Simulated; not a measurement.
# Lu2V2O8, a composed functional: a self-consistent calculation at fixed positions

Program: an electronic-structure code (development build), plane waves with its own PAW datasets. The cell matches entry 9013520 of the Crystallography Open Database, at 0.993 times its volume per atom.

## Input

Lengths are in Å, energies in eV and positions fractional. Keys for the starting density, mixing and convergence are left out.

```yaml
crystal:
  lattice:
    - [-3.50458083, 3.50458083, 3.11344836]
    - [3.50458083, -3.50458083, 3.11344836]
    - [3.50458083, 3.50458083, -3.11344836]
  atoms:
    - { symbol: Lu, position: [0.875, 0.125, 0.75] }
    - { symbol: Lu, position: [0.125, 0.875, 0.25] }
    - { symbol: V, position: [0.625, 0.375, 0.25] }
    - { symbol: V, position: [0.375, 0.625, 0.75] }
    - { symbol: O, position: [0.6418, 0.205, 0.4368] }
    - { symbol: O, position: [0.205, 0.2682, 0.5632] }
    - { symbol: O, position: [0.2682, 0.205, 0.0632] }
    - { symbol: O, position: [0.205, 0.6418, 0.9368] }
    - { symbol: O, position: [0.3582, 0.795, 0.5632] }
    - { symbol: O, position: [0.795, 0.3582, 0.0632] }
    - { symbol: O, position: [0.7318, 0.795, 0.9368] }
    - { symbol: O, position: [0.795, 0.7318, 0.4368] }
kpoints:
  mp_grid: { grid: [4, 4, 4], shift: [0.5, 0.5, 0.5] }
magnetization:
  spin_polarized: false
scf:
  occupations: { method: fermi_dirac }
  lower_state_search: "off"
hamiltonian:
  pseudopotentials: { kind: paw }
  xc: { exchange: { rpw86: 0.56, pbe: 0.44 }, correlation: lyp }
basis:
  ecutwfc: 420
```

## Result

- Free energy: -39960.9969 eV per cell, -3330.0831 eV per atom (its zero depends on the PAW datasets)
- Energy extrapolated to zero smearing: -39960.9969 eV per cell
- Valence electrons: 124
- k-points at the start of the run: 11
- Spin: not polarised

Electrons near each atom are the smooth valence density's integral over a sphere (radii in Å: Lu 1.40, V 1.40, O 0.95). The spheres may overlap, only waves up to 11 Å⁻¹ are summed, and the values aren't ionic charges.

| Atom | Electrons |
|---|---|
| Lu 1 | 22.92 |
| Lu 2 | 22.92 |
| V 3 | 15.22 |
| V 4 | 15.22 |
| O 5 | 5.79 |
| O 6 | 5.79 |
| O 7 | 5.79 |
| O 8 | 5.79 |
| O 9 | 5.79 |
| O 10 | 5.79 |
| O 11 | 5.79 |
| O 12 | 5.79 |

Long-wave Fourier components of the smooth valence density, as its integral over the cell times exp(-iG·r), in electrons:

| h k l | d, Å | Re | Im |
|---|---|---|---|
| 0 1 0 | 4.655 | 12.7 | 0.00 |
| 0 1 -1 | 4.655 | -12.7 | 0.00 |
| 1 0 0 | 4.655 | 12.7 | 0.00 |
| 1 0 -1 | 4.655 | 12.7 | 0.00 |
| 1 -1 1 | 3.505 | -60.9 | 0.00 |
| 1 -1 -1 | 3.505 | 60.9 | 0.00 |
| 0 1 1 | 2.800 | 2.54 | 0.00 |
| 0 1 -2 | 2.800 | -2.54 | 0.00 |
| 1 0 1 | 2.800 | -2.54 | 0.00 |
| 1 0 -2 | 2.800 | -2.54 | 0.00 |
| 1 -2 0 | 2.800 | -2.54 | 0.00 |
| 1 -2 1 | 2.800 | -2.54 | 0.00 |
| 2 -1 0 | 2.800 | -2.54 | 0.00 |
| 2 -1 -1 | 2.800 | 2.54 | 0.00 |

This state isn't known to be the ground state.
